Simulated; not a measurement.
# Tb2, PBEsol: a self-consistent calculation at fixed positions

Program: an electronic-structure code (development build), plane waves with its own PAW datasets. The cell is a known structure type with other elements put in, then strained and with its atoms displaced. It was generated, and needn't be a real material.

## Input

Lengths are in Å, energies in eV and positions fractional. Keys for the starting density, mixing and convergence are left out.

```yaml
crystal:
  lattice:
    - [1.813097, 3.134161, 0.000783]
    - [-1.816418, 3.136079, -0.000733]
    - [0.002404, 4.6e-05, 5.738575]
  atoms:
    - { symbol: Tb, position: [0.360066, 0.398439, 0.275647] }
    - { symbol: Tb, position: [0.67311, 0.585918, 0.7597] }
kpoints:
  mp_grid: { grid: [6, 6, 3], shift: [0.0, 0.0, 0.0] }
magnetization:
  spin_polarized: false
scf:
  occupations: { method: fermi_dirac, width: 0.0407 }
  lower_state_search: "off"
hamiltonian:
  pseudopotentials: { kind: paw }
  xc: pbesol
basis:
  ecutwfc: 420
```

## Result

- Free energy: -19663.6495 eV per cell, -9831.8248 eV per atom (its zero depends on the PAW datasets)
- Energy extrapolated to zero smearing: -19663.4324 eV per cell
- Valence electrons: 38
- k-points at the start of the run: 56
- Spin: not polarised

Electrons near each atom are the smooth valence density's integral over a sphere (radii in Å: Tb 1.40). The spheres may overlap, only waves up to 11 Å⁻¹ are summed, and the values aren't ionic charges.

| Atom | Electrons |
|---|---|
| Tb 1 | 16.89 |
| Tb 2 | 16.89 |

Long-wave Fourier components of the smooth valence density, as its integral over the cell times exp(-iG·r), in electrons:

| h k l | d, Å | Re | Im |
|---|---|---|---|
| 0 0 1 | 5.739 | -1.63 | 0.18 |
| 0 1 0 | 3.143 | -19.9 | -0.98 |
| 1 0 0 | 3.140 | -13.2 | 1.38 |
| 0 0 2 | 2.869 | -21.7 | 4.91 |
| 0 1 -1 | 2.757 | 12.8 | 2.07 |
| 0 1 1 | 2.756 | -11.1 | 0.69 |
| 1 0 1 | 2.755 | -17.1 | 3.73 |
| 1 0 -1 | 2.754 | 18.7 | 0.13 |
| 1 1 1 | 2.751 | 21.4 | -3.58 |
| 1 1 -1 | 2.751 | -21.7 | -1.21 |
| 0 1 -2 | 2.120 | 12.5 | 3.48 |
| 1 0 2 | 2.119 | 10.1 | -3.42 |
| 0 1 2 | 2.118 | 14.6 | -2.56 |
| 1 0 -2 | 2.117 | 7.81 | 0.93 |

This state isn't known to be the ground state.
